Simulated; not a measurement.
# Rh2Ge2Lu, PBE: a self-consistent calculation at fixed positions

Program: an electronic-structure code (development build), plane waves with its own PAW datasets. The cell is a known structure type with other elements put in, then strained and with its atoms displaced. It was generated, and needn't be a real material.

## Input

Lengths are in Å, energies in eV and positions fractional. Keys for the starting density, mixing and convergence are left out.

```yaml
crystal:
  lattice:
    - [0.00124, 3.904391, 0.045239]
    - [4.129103, 0.00124, -0.052833]
    - [2.13006, 1.897254, -5.124293]
  atoms:
    - { symbol: Rh, position: [0.766072, 0.278944, 0.479457] }
    - { symbol: Rh, position: [0.231479, 0.76762, 0.487125] }
    - { symbol: Ge, position: [0.349087, 0.36253, 0.261402] }
    - { symbol: Ge, position: [0.625739, 0.61732, 0.752949] }
    - { symbol: Lu, position: [0.016288, 0.016572, 0.989372] }
kpoints:
  mp_grid: { grid: [5, 5, 4], shift: [0.0, 0.0, 0.0] }
magnetization:
  spin_polarized: false
scf:
  occupations: { method: fermi_dirac }
  lower_state_search: "off"
hamiltonian:
  pseudopotentials: { kind: paw }
  xc: pbe
basis:
  ecutwfc: 420
```

## Result

- Free energy: -36131.3898 eV per cell, -7226.2780 eV per atom (its zero depends on the PAW datasets)
- Energy extrapolated to zero smearing: -36131.3529 eV per cell
- Valence electrons: 87
- k-points at the start of the run: 51
- Spin: not polarised

Electrons near each atom are the smooth valence density's integral over a sphere (radii in Å: Rh 1.40, Ge 1.40, Lu 1.40). The spheres may overlap, only waves up to 11 Å⁻¹ are summed, and the values aren't ionic charges.

| Atom | Electrons |
|---|---|
| Rh 1 | 16.73 |
| Rh 2 | 16.69 |
| Ge 3 | 13.90 |
| Ge 4 | 13.51 |
| Lu 5 | 22.83 |

Long-wave Fourier components of the smooth valence density, as the integral over the cell of the density times exp(-iG·r), in electrons:

| h k l | d, Å | Re | Im |
|---|---|---|---|
| 0 0 1 | 5.118 | -7.84 | -1.56 |
| 0 1 1 | 3.863 | 4.41 | -1.03 |
| 0 1 0 | 3.795 | 3.18 | -2.83 |
| 1 0 0 | 3.675 | 7.84 | -3.02 |
| 1 0 1 | 3.620 | 0.91 | -1.47 |
| 1 1 1 | 2.838 | 14.7 | 0.21 |
| 1 -1 0 | 2.835 | 15.0 | -2.83 |
| 0 1 2 | 2.664 | 29.4 | 0.12 |
| 1 0 -1 | 2.598 | 26.6 | -0.67 |
| 0 1 -1 | 2.598 | 29.4 | -1.53 |
| 0 0 2 | 2.559 | 15.7 | 7.50 |
| 1 0 2 | 2.541 | 28.4 | 0.58 |
| 1 -1 -1 | 2.516 | 31.5 | -0.21 |
| 1 1 2 | 2.483 | 33.5 | 0.19 |

This state isn't known to be the ground state.
